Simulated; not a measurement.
# Be2H, PBE: a self-consistent calculation at fixed positions

Program: an electronic-structure code (development build), plane waves with its own PAW datasets. The cell is a known structure type with other elements put in, then strained and with its atoms displaced. It was generated, and needn't be a real material.

## Input

Lengths are in Å, energies in eV and positions fractional. Keys for the starting density, mixing and convergence are left out.

```yaml
crystal:
  lattice:
    - [-0.043815, 2.252581, 2.142557]
    - [2.127851, 0.019866, 2.078876]
    - [2.200343, 2.261393, -0.052626]
  atoms:
    - { symbol: Be, position: [0.268292, 0.274664, 0.229449] }
    - { symbol: Be, position: [0.743907, 0.770975, 0.770095] }
    - { symbol: H, position: [0.986931, 0.033289, 0.985007] }
kpoints:
  mp_grid: { grid: [7, 7, 7], shift: [0.5, 0.0, 0.5] }
magnetization:
  spin_polarized: false
scf:
  occupations: { method: fermi_dirac }
  lower_state_search: "off"
hamiltonian:
  pseudopotentials: { kind: paw }
  xc: pbe
basis:
  ecutwfc: 420
```

## Result

- Free energy: -198.7166 eV per cell, -66.2389 eV per atom (its zero depends on the PAW datasets)
- Energy extrapolated to zero smearing: -198.7020 eV per cell
- Valence electrons: 5
- k-points at the start of the run: 172
- Spin: not polarised

Electrons near each atom are the smooth valence density's integral over a sphere (radii in Å: Be 1.31, H 0.66). The spheres may overlap, only waves up to 11 Å⁻¹ are summed, and the values aren't ionic charges.

| Atom | Electrons |
|---|---|
| Be 1 | 2.16 |
| Be 2 | 2.17 |
| H 3 | 0.62 |

Long-wave Fourier components of the smooth valence density, as its integral over the cell times exp(-iG·r), in electrons:

| h k l | d, Å | Re | Im |
|---|---|---|---|
| 0 0 1 | 2.579 | 0.64 | 0.05 |
| 1 0 0 | 2.567 | 0.43 | 0.05 |
| 1 1 1 | 2.495 | 0.46 | 0.00 |
| 0 1 0 | 2.466 | 0.46 | -0.10 |
| 1 0 1 | 2.247 | 0.11 | 0.11 |
| 0 1 1 | 2.183 | 0.22 | -0.02 |
| 1 1 0 | 2.135 | 0.29 | -0.02 |
| 1 1 2 | 1.576 | 0.12 | 0.04 |
| 1 0 -1 | 1.569 | 0.09 | 0.01 |
| 1 -1 0 | 1.556 | 0.09 | 0.06 |
| 2 1 1 | 1.552 | 0.09 | 0.05 |
| 0 1 -1 | 1.543 | 0.10 | -0.05 |
| 1 2 1 | 1.487 | 0.08 | -0.01 |
| 1 0 2 | 1.355 | 0.14 | 0.05 |

This state isn't known to be the ground state.
